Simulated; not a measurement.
# ErB6, r2SCAN: a self-consistent calculation at fixed positions

Program: an electronic-structure code (development build), plane waves with its own PAW datasets. The cell is a known structure type with other elements put in, at an estimated volume. It was generated, and needn't be a real material.

## Input

Lengths are in Å, energies in eV and positions fractional. Keys for the starting density, mixing and convergence are left out.

```yaml
crystal:
  lattice:
    - [3.97993762, 0.0, 0.0]
    - [0.0, 3.97993762, 0.0]
    - [0.0, 0.0, 3.97993762]
  atoms:
    - { symbol: Er, position: [0.5, 0.5, 0.5], spin: 3.0 }
    - { symbol: B, position: [0.0, 0.0, 0.3009] }
    - { symbol: B, position: [0.0, 0.0, 0.6991] }
    - { symbol: B, position: [0.3009, 0.0, 0.0] }
    - { symbol: B, position: [0.6991, 0.0, 0.0] }
    - { symbol: B, position: [0.0, 0.3009, 0.0] }
    - { symbol: B, position: [0.0, 0.6991, 0.0] }
kpoints:
  mp_grid: { grid: [5, 5, 5], shift: [0.0, 0.0, 0.0] }
magnetization:
  spin_polarized: true
scf:
  occupations: { method: gaussian, width: 0.0139 }
hamiltonian:
  pseudopotentials: { kind: paw }
  xc: r2scan
basis:
  ecutwfc: 500
```

## Result

- Free energy: -13041.9489 eV per cell, -1863.1356 eV per atom (its zero depends on the PAW datasets)
- Energy extrapolated to zero smearing: -13041.9487 eV per cell
- Valence electrons: 40
- k-points at the start of the run: 63 (the crystal's symmetry wasn't imposed)
- Spin: collinear
- Total spin moment of the cell: about 2.6 μB

Electrons near each atom are the smooth valence density's integral over a sphere (radii in Å: Er 1.40, B 1.15). The spheres may overlap, only waves up to 11 Å⁻¹ are summed, and the values aren't ionic charges. The spin moments are the program's own, from other spheres that don't overlap.

| Atom | Electrons | Spin moment, μB |
|---|---|---|
| Er 1 | 19.82 | 2.63 |
| B 2 | 3.92 | 0.00 |
| B 3 | 3.92 | 0.00 |
| B 4 | 3.92 | 0.00 |
| B 5 | 3.92 | 0.00 |
| B 6 | 3.93 | 0.00 |
| B 7 | 3.93 | 0.00 |

Long-wave Fourier components of the smooth valence density, as its integral over the cell times exp(-iG·r), in electrons:

| h k l | d, Å | Re | Im |
|---|---|---|---|
| 0 0 1 | 3.980 | -10.1 | 0.00 |
| 0 1 0 | 3.980 | -10.1 | 0.00 |
| 1 0 0 | 3.980 | -10.1 | 0.00 |
| 0 1 1 | 2.814 | 14.8 | 0.00 |
| 0 1 -1 | 2.814 | 14.8 | 0.00 |
| 1 0 1 | 2.814 | 14.8 | 0.00 |
| 1 0 -1 | 2.814 | 14.8 | 0.00 |
| 1 1 0 | 2.814 | 14.8 | 0.00 |
| 1 -1 0 | 2.814 | 14.8 | 0.00 |
| 1 1 1 | 2.298 | -13.5 | 0.00 |
| 1 1 -1 | 2.298 | -13.5 | 0.00 |
| 1 -1 1 | 2.298 | -13.5 | 0.00 |
| 1 -1 -1 | 2.298 | -13.5 | 0.00 |
| 0 0 2 | 1.990 | 11.5 | 0.00 |

This state isn't known to be the ground state. An open f shell has many self-consistent states, and a run often ends in a higher one.
